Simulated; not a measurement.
# Cm2As2, r2SCAN: a self-consistent calculation at fixed positions

Program: an electronic-structure code (development build), plane waves with its own PAW datasets. The cell is strained, with displaced atoms. It was generated, and needn't be a real material.

## Input

Lengths are in Å, energies in eV and positions fractional. Keys for the starting density, mixing and convergence are left out.

```yaml
crystal:
  lattice:
    - [-2.978039, -0.028649, 2.965002]
    - [2.929831, -0.023782, 2.916795]
    - [0.004867, 6.109342, -0.052431]
  atoms:
    - { symbol: Cm, position: [0.923835, 0.051582, 0.566298] }
    - { symbol: Cm, position: [0.470796, 0.450094, 0.989277] }
    - { symbol: As, position: [0.9528, 0.996688, 0.108526] }
    - { symbol: As, position: [0.463265, 0.488991, 0.521942] }
kpoints:
  mp_grid: { grid: [4, 4, 3], shift: [0.0, 0.5, 0.0] }
magnetization:
  spin_polarized: false
scf:
  occupations: { method: fermi_dirac, width: 0.0628 }
  lower_state_search: standard
hamiltonian:
  pseudopotentials: { kind: paw }
  xc: r2scan
basis:
  ecutwfc: 500
```

## Result

- Free energy: -42121.8286 eV per cell, -10530.4571 eV per atom (its zero depends on the PAW datasets)
- Energy extrapolated to zero smearing: -42121.7874 eV per cell
- Valence electrons: 66
- k-points at the start of the run: 24
- Spin: not polarised

Electrons near each atom are the smooth valence density's integral over a sphere (radii in Å: Cm 1.40, As 1.40). The spheres may overlap, only waves up to 11 Å⁻¹ are summed, and the values aren't ionic charges.

| Atom | Electrons |
|---|---|
| Cm 1 | 15.46 |
| Cm 2 | 15.41 |
| As 3 | 14.17 |
| As 4 | 14.26 |

Long-wave Fourier components of the smooth valence density, as its integral over the cell times exp(-iG·r), in electrons:

| h k l | d, Å | Re | Im |
|---|---|---|---|
| 0 0 1 | 6.109 | -1.66 | 0.41 |
| 1 0 0 | 4.202 | -1.43 | 4.31 |
| 0 1 0 | 4.134 | -0.03 | -8.47 |
| 1 0 -1 | 3.484 | -1.25 | 3.39 |
| 0 1 -1 | 3.442 | -2.27 | 5.76 |
| 1 0 1 | 3.440 | -0.21 | -6.56 |
| 0 1 1 | 3.406 | 1.61 | -4.23 |
| 0 0 2 | 3.054 | 28.2 | -18.8 |
| 1 -1 0 | 2.954 | 35.4 | 9.85 |
| 1 1 0 | 2.940 | 36.6 | 12.0 |
| 1 1 -1 | 2.668 | -2.75 | 2.77 |
| 1 -1 -1 | 2.661 | 1.84 | -4.74 |
| 1 -1 1 | 2.658 | -0.12 | -7.45 |
| 1 1 1 | 2.631 | -1.50 | 1.90 |

This state isn't known to be the ground state.
